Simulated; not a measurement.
# N2B2, a composed functional: a self-consistent calculation at fixed positions

Program: an electronic-structure code (development build), plane waves with its own PAW datasets. The cell matches entry 1010331 of the Crystallography Open Database, at 0.982 times its volume per atom.

## Input

Lengths are in Å, energies in eV and positions fractional. Keys for the starting density, mixing and convergence are left out.

```yaml
crystal:
  lattice:
    - [2.49498503, 0.0, 0.0]
    - [-1.24749251, 2.16071667, 0.0]
    - [0.0, 0.0, 6.64998001]
  atoms:
    - { symbol: "N", position: [0.0, 0.0, 0.0] }
    - { symbol: "N", position: [0.0, 0.0, 0.5] }
    - { symbol: B, position: [0.3333, 0.6667, 0.0] }
    - { symbol: B, position: [0.6667, 0.3333, 0.0] }
kpoints:
  mp_grid: { grid: [8, 8, 3], shift: [0.0, 0.0, 0.0] }
magnetization:
  spin_polarized: false
scf:
  occupations: { method: fermi_dirac, width: 0.1321 }
  lower_state_search: "off"
hamiltonian:
  pseudopotentials: { kind: paw }
  xc:
    exchange: { pbe: { weight: 1.0, kappa: 1.162, mu: 0.208 } }
    correlation: pbe
basis:
  ecutwfc: 420
```

## Result

- Free energy: -1061.8437 eV per cell, -265.4609 eV per atom (its zero depends on the PAW datasets)
- Energy extrapolated to zero smearing: -1061.7596 eV per cell
- Valence electrons: 16
- k-points at the start of the run: 42
- Spin: not polarised

Electrons near each atom are the smooth valence density's integral over a sphere (radii in Å: N 1.02, B 1.15). The spheres may overlap, only waves up to 11 Å⁻¹ are summed, and the values aren't ionic charges.

| Atom | Electrons |
|---|---|
| N 1 | 6.30 |
| N 2 | 4.07 |
| B 3 | 6.12 |
| B 4 | 6.12 |

Long-wave Fourier components of the smooth valence density, as its integral over the cell times exp(-iG·r), in electrons:

| h k l | d, Å | Re | Im |
|---|---|---|---|
| 0 0 1 | 6.650 | 4.94 | 0.00 |
| 0 0 2 | 3.325 | 10.2 | 0.00 |
| 0 0 3 | 2.217 | 2.14 | 0.00 |
| 1 -1 0 | 2.161 | 3.74 | 0.00 |
| 0 1 0 | 2.161 | 3.74 | 0.00 |
| 1 0 0 | 2.161 | 3.74 | 0.00 |
| 1 -1 1 | 2.055 | -0.47 | 0.00 |
| 1 -1 -1 | 2.055 | -0.47 | 0.00 |
| 0 1 1 | 2.055 | -0.47 | 0.00 |
| 0 1 -1 | 2.055 | -0.47 | 0.00 |
| 1 0 1 | 2.055 | -0.47 | 0.00 |
| 1 0 -1 | 2.055 | -0.47 | 0.00 |
| 1 -1 2 | 1.812 | 2.84 | 0.00 |
| 1 -1 -2 | 1.812 | 2.84 | 0.00 |

This state isn't known to be the ground state.
